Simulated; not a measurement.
# EuO2Pr, PBE with spin-orbit coupling: a self-consistent calculation at fixed positions

Program: an electronic-structure code (development build), plane waves with its own PAW datasets. The cell is a known structure type with other elements put in, at an estimated volume. It was generated, and needn't be a real material.

## Input

Lengths are in Å, energies in eV and positions fractional. Keys for the starting density, mixing and convergence are left out.

```yaml
crystal:
  lattice:
    - [1.69667, 2.938712, 0.0]
    - [-1.69667, 2.938712, 0.0]
    - [0.0, -1.959141, 6.381997]
  atoms:
    - { symbol: Eu, position: [0.0, 0.0, 0.0], spin: 7, spin_axis: [0.0, -0.29346, 0.95597] }
    - { symbol: O, position: [0.223, 0.223, 0.669] }
    - { symbol: O, position: [0.777, 0.777, 0.331] }
    - { symbol: Pr, position: [0.5, 0.5, 0.5], spin: 2, spin_axis: [0.0, -0.29346, 0.95597] }
kpoints:
  mp_grid: { grid: [6, 6, 3], shift: [0.5, 0.5, 0.0] }
magnetization:
  noncollinear: true
  spin_orbit: true
scf:
  occupations: { method: fermi_dirac, width: 0.0108 }
hamiltonian:
  pseudopotentials: { kind: paw_fr }
  xc: pbe
basis:
  ecutwfc: 420
```

## Result

- Free energy: -16856.5156 eV per cell, -4214.1289 eV per atom (its zero depends on the PAW datasets)
- Energy extrapolated to zero smearing: -16856.5149 eV per cell
- Valence electrons: 42
- k-points at the start of the run: 33
- Spin: spinor wavefunctions
- Total spin moment of the cell: about (0.0, 3.2, 7.8) μB

Electrons near each atom are the smooth valence density's integral over a sphere (radii in Å: Eu 1.40, O 0.95, Pr 1.40). The spheres may overlap, only waves up to 11 Å⁻¹ are summed, and the values aren't ionic charges. The spin moments are the program's own, under a smooth weight round each atom that overlaps its neighbours', so an atom can show some of a neighbour's spin and they needn't add up to the total.

| Atom | Electrons | Spin moment (x, y, z), μB |
|---|---|---|
| Eu 1 | 14.93 | 0.00, 3.51, 5.51 |
| O 2 | 5.72 | 0.00, -0.02, 0.06 |
| O 3 | 5.72 | 0.00, -0.02, 0.06 |
| Pr 4 | 10.93 | 0.00, -0.71, 1.40 |

Long-wave Fourier components of the smooth valence density, as its integral over the cell times exp(-iG·r), in electrons:

| h k l | d, Å | Re | Im |
|---|---|---|---|
| 0 0 1 | 6.382 | -1.41 | 0.00 |
| 0 0 2 | 3.191 | 11.7 | 0.00 |
| 0 1 0 | 2.905 | 5.46 | 0.00 |
| 1 0 0 | 2.905 | 5.46 | 0.00 |
| 1 1 -1 | 2.905 | 5.46 | 0.00 |
| 0 1 -1 | 2.809 | 6.15 | 0.00 |
| 1 0 -1 | 2.809 | 6.15 | 0.00 |
| 1 1 0 | 2.809 | 6.15 | 0.00 |
| 0 1 1 | 2.504 | 18.5 | 0.00 |
| 1 0 1 | 2.504 | 18.5 | 0.00 |
| 1 1 -2 | 2.504 | 18.5 | 0.00 |
| 0 1 -2 | 2.331 | 9.38 | 0.00 |
| 1 0 -2 | 2.331 | 9.38 | 0.00 |
| 1 1 1 | 2.331 | 9.38 | 0.00 |

This state isn't known to be the ground state. An open f shell has many self-consistent states, and a run often ends in a higher one.
